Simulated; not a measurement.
# Ni2Se2Tl, HSE06: a self-consistent calculation at fixed positions

Program: an electronic-structure code (development build), plane waves with its own PAW datasets. The cell is strained, with displaced atoms. It was generated, and needn't be a real material.

## Input

Lengths are in Å, energies in eV and positions fractional. Keys for the starting density, mixing and convergence are left out.

```yaml
crystal:
  lattice:
    - [-0.031368, 3.939074, -0.010629]
    - [3.814466, -0.031368, 0.038996]
    - [1.823917, 1.972287, -6.706413]
  atoms:
    - { symbol: Ni, position: [0.744626, 0.21861, 0.502952] }
    - { symbol: Ni, position: [0.262969, 0.740914, 0.479879] }
    - { symbol: Se, position: [0.35423, 0.380431, 0.286947] }
    - { symbol: Se, position: [0.611746, 0.628586, 0.730986] }
    - { symbol: Tl, position: [0.004826, 0.991236, 0.003295] }
kpoints:
  mp_grid: { grid: [3, 3, 2], shift: [0, 0, 0] }
magnetization:
  spin_polarized: false
scf:
  occupations: { method: fermi_dirac }
hamiltonian:
  pseudopotentials: { kind: paw }
  xc: hse06
basis:
  ecutwfc: 420
```

## Result

The hybrid ran on the mesh above. Its free energy and density were then corrected to a 5×5×3 mesh, by adding the change that a PBE run showed between the two meshes.

- Free energy: -34064.7344 eV per cell, -6812.9469 eV per atom (its zero depends on the PAW datasets)
- Valence electrons: 81
- k-points at the start of the run: 10
- Spin: not polarised

Electrons near each atom are the smooth valence density's integral over a sphere (radii in Å: Ni 1.38, Se 1.40, Tl 1.40). The spheres may overlap, only waves up to 11 Å⁻¹ are summed, and the values aren't ionic charges.

| Atom | Electrons |
|---|---|
| Ni 1 | 17.65 |
| Ni 2 | 17.79 |
| Se 3 | 15.23 |
| Se 4 | 15.01 |
| Tl 5 | 11.16 |

Long-wave Fourier components of the smooth valence density, as the integral over the cell of the density times exp(-iG·r), in electrons:

| h k l | d, Å | Re | Im |
|---|---|---|---|
| 0 0 1 | 6.720 | -27.6 | -1.75 |
| 1 0 1 | 3.785 | -6.55 | -1.18 |
| 1 0 0 | 3.774 | -10.2 | -2.02 |
| 0 1 0 | 3.688 | -6.99 | 1.23 |
| 0 1 1 | 3.649 | -5.38 | 1.42 |
| 0 0 2 | 3.360 | 14.3 | 5.22 |
| 1 0 2 | 2.966 | 28.5 | -0.40 |
| 1 0 -1 | 2.950 | 27.9 | 2.55 |
| 0 1 -1 | 2.933 | 20.3 | 0.70 |
| 0 1 2 | 2.875 | 23.5 | -3.09 |
| 1 -1 0 | 2.762 | 0.75 | 6.20 |
| 1 1 1 | 2.718 | 0.62 | -3.60 |
| 1 -1 1 | 2.571 | 27.9 | -3.29 |
| 1 -1 -1 | 2.538 | 26.2 | -6.23 |

This state isn't known to be the ground state. Spin polarisation was switched off, and a magnetic state may lie much lower.
